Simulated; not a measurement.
# AgEr, r2SCAN: a self-consistent calculation at fixed positions

Program: an electronic-structure code (development build), plane waves with its own PAW datasets. The cell is a known structure type with other elements put in, then strained and with its atoms displaced. It was generated, and needn't be a real material.

## Input

Lengths are in Å, energies in eV and positions fractional. Keys for the starting density, mixing and convergence are left out.

```yaml
crystal:
  lattice:
    - [3.542096, -0.06937, -0.026461]
    - [-0.06937, 3.6037, 0.023081]
    - [-0.026461, 0.023081, 3.599663]
  atoms:
    - { symbol: Ag, position: [0.845862, 0.02239, 0.057122] }
    - { symbol: Er, position: [0.52675, 0.474501, 0.459884] }
kpoints:
  mp_grid: { grid: [5, 5, 5], shift: [0.0, 0.0, 0.5] }
magnetization:
  spin_polarized: false
scf:
  occupations: { method: fermi_dirac }
  lower_state_search: standard
hamiltonian:
  pseudopotentials: { kind: paw }
  xc: r2scan
basis:
  ecutwfc: 500
```

## Result

- Free energy: -19700.2873 eV per cell, -9850.1437 eV per atom (its zero depends on the PAW datasets)
- Energy extrapolated to zero smearing: -19700.1049 eV per cell
- Valence electrons: 41
- k-points at the start of the run: 63
- Spin: not polarised

Electrons near each atom are the smooth valence density's integral over a sphere (radii in Å: Ag 1.40, Er 1.40). The spheres may overlap, only waves up to 11 Å⁻¹ are summed, and the values aren't ionic charges.

| Atom | Electrons |
|---|---|
| Ag 1 | 18.29 |
| Er 2 | 20.13 |

Long-wave Fourier components of the smooth valence density, as its integral over the cell times exp(-iG·r), in electrons:

| h k l | d, Å | Re | Im |
|---|---|---|---|
| 0 1 0 | 3.601 | -1.84 | -4.57 |
| 0 0 1 | 3.599 | -2.31 | -9.03 |
| 1 0 0 | 3.540 | -7.82 | 14.3 |
| 1 -1 0 | 2.575 | 17.3 | 5.71 |
| 0 1 1 | 2.562 | 21.6 | -0.09 |
| 1 0 -1 | 2.542 | 14.4 | 5.35 |
| 0 1 -1 | 2.530 | 23.5 | 1.19 |
| 1 0 1 | 2.506 | 21.6 | 7.25 |
| 1 1 0 | 2.477 | 19.9 | 7.76 |
| 1 -1 -1 | 2.114 | -8.37 | 14.9 |
| 1 -1 1 | 2.075 | -4.41 | 6.75 |
| 1 1 -1 | 2.042 | -7.09 | 10.6 |
| 1 1 1 | 2.039 | -2.69 | 1.29 |
| 0 2 0 | 1.801 | 15.3 | 0.84 |

This state isn't known to be the ground state.
